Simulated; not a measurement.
# Ti, a composed functional +U: a self-consistent calculation at fixed positions

Program: an electronic-structure code (development build), plane waves with its own PAW datasets. The cell is a known structure type with other elements put in, at an estimated volume. It was generated, and needn't be a real material.

## Input

Lengths are in Å, energies in eV and positions fractional. Keys for the starting density, mixing and convergence are left out.

```yaml
crystal:
  lattice:
    - [0.0, 1.905065, 1.905065]
    - [1.905065, 0.0, 1.905065]
    - [1.905065, 1.905065, 0.0]
  atoms:
    - { symbol: Ti, position: [0.0, 0.0, 0.0] }
kpoints:
  mp_grid: { grid: [8, 8, 8], shift: [0.0, 0.0, 0.0] }
magnetization:
  spin_polarized: false
scf:
  occupations: { method: cold, width: 0.1986 }
  lower_state_search: "off"
hamiltonian:
  pseudopotentials: { kind: paw }
  xc: { exchange: { rpw86: 0.41, slater: 0.59 }, correlation: lda }
  hubbard:
    projectors: all-electron-ortho-atomic
    sites: [{ species: Ti, l: d, u_eff: 6.02 }]
basis:
  ecutwfc: 420
```

## Result

- Free energy: -2481.7231 eV per cell, -2481.7231 eV per atom (its zero depends on the PAW datasets)
- Energy extrapolated to zero smearing: -2481.7171 eV per cell
- Valence electrons: 12
- k-points at the start of the run: 29
- Spin: not polarised

Electrons near each atom are the smooth valence density's integral over a sphere (radii in Å: Ti 1.40). The spheres may overlap, only waves up to 11 Å⁻¹ are summed, and the values aren't ionic charges.

| Atom | Electrons |
|---|---|
| Ti 1 | 11.43 |

Eigenvalues of the Hubbard occupation matrices (for one spin):

- Ti 1 3d: 0.26 0.26 0.35 0.35 0.35

Long-wave Fourier components of the smooth valence density, as its integral over the cell times exp(-iG·r), in electrons:

| h k l | d, Å | Re | Im |
|---|---|---|---|
| 0 1 0 | 2.200 | 5.40 | 0.00 |
| 1 0 0 | 2.200 | 5.40 | 0.00 |
| 0 0 1 | 2.200 | 5.40 | 0.00 |
| 1 1 1 | 2.200 | 5.40 | 0.00 |
| 0 1 1 | 1.905 | 4.50 | 0.00 |
| 1 0 1 | 1.905 | 4.50 | 0.00 |
| 1 1 0 | 1.905 | 4.50 | 0.00 |
| 1 -1 0 | 1.347 | 2.37 | 0.00 |
| 0 1 -1 | 1.347 | 2.37 | 0.00 |
| 1 0 -1 | 1.347 | 2.37 | 0.00 |
| 1 2 1 | 1.347 | 2.37 | 0.00 |
| 2 1 1 | 1.347 | 2.37 | 0.00 |
| 1 1 2 | 1.347 | 2.37 | 0.00 |
| 0 2 1 | 1.149 | 1.35 | 0.00 |

A later search on this cell and these settings reached a lower state, so the state above isn't the ground state.
